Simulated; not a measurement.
# O2HgCs2, r2SCAN: a self-consistent calculation at fixed positions

Program: an electronic-structure code (development build), plane waves with its own PAW datasets. The cell is strained, with displaced atoms. It was generated, and needn't be a real material.

## Input

Lengths are in Å, energies in eV and positions fractional. Keys for the starting density, mixing and convergence are left out.

```yaml
crystal:
  lattice:
    - [-0.015059, 4.231549, -0.11514]
    - [4.359915, -0.015059, -0.04625]
    - [2.249564, 2.300277, -7.222955]
  atoms:
    - { symbol: O, position: [0.145289, 0.142253, 0.730406] }
    - { symbol: O, position: [0.86327, 0.859947, 0.272845] }
    - { symbol: Hg, position: [0.003085, 0.007379, 0.001073] }
    - { symbol: Cs, position: [0.355566, 0.340262, 0.314684] }
    - { symbol: Cs, position: [0.652617, 0.65479, 0.687006] }
kpoints:
  mp_grid: { grid: [5, 4, 3], shift: [0.5, 0.5, 0.0] }
magnetization:
  spin_polarized: false
scf:
  occupations: { method: fermi_dirac, width: 0.0734 }
  lower_state_search: "off"
hamiltonian:
  pseudopotentials: { kind: paw }
  xc: r2scan
basis:
  ecutwfc: 500
```

## Result

- Free energy: -26337.2747 eV per cell, -5267.4549 eV per atom (its zero depends on the PAW datasets)
- Energy extrapolated to zero smearing: -26337.2747 eV per cell
- Valence electrons: 50
- k-points at the start of the run: 30
- Spin: not polarised

Electrons near each atom are the smooth valence density's integral over a sphere (radii in Å: O 0.95, Hg 1.40, Cs 1.40). The spheres may overlap, only waves up to 11 Å⁻¹ are summed, and the values aren't ionic charges.

| Atom | Electrons |
|---|---|
| O 1 | 5.64 |
| O 2 | 5.63 |
| Hg 3 | 18.99 |
| Cs 4 | 6.71 |
| Cs 5 | 6.71 |

Long-wave Fourier components of the smooth valence density, as the integral over the cell of the density times exp(-iG·r), in electrons:

| h k l | d, Å | Re | Im |
|---|---|---|---|
| 0 0 1 | 7.133 | 10.9 | -0.08 |
| 0 1 1 | 4.194 | 17.3 | -1.00 |
| 0 1 0 | 4.144 | 16.7 | -0.84 |
| 1 0 1 | 4.114 | 17.6 | -0.52 |
| 1 0 0 | 3.994 | 16.2 | -0.33 |
| 0 0 2 | 3.567 | -1.51 | 0.07 |
| 0 1 2 | 3.249 | 12.2 | -0.55 |
| 1 0 2 | 3.248 | 12.3 | -0.32 |
| 0 1 -1 | 3.179 | 11.5 | -0.41 |
| 1 0 -1 | 3.078 | 10.9 | -0.15 |
| 1 -1 0 | 3.046 | 27.9 | -0.09 |
| 1 1 1 | 3.023 | 27.6 | -1.40 |
| 1 1 2 | 2.838 | 8.93 | -0.86 |
| 1 -1 1 | 2.826 | 8.32 | 0.38 |

This state isn't known to be the ground state.
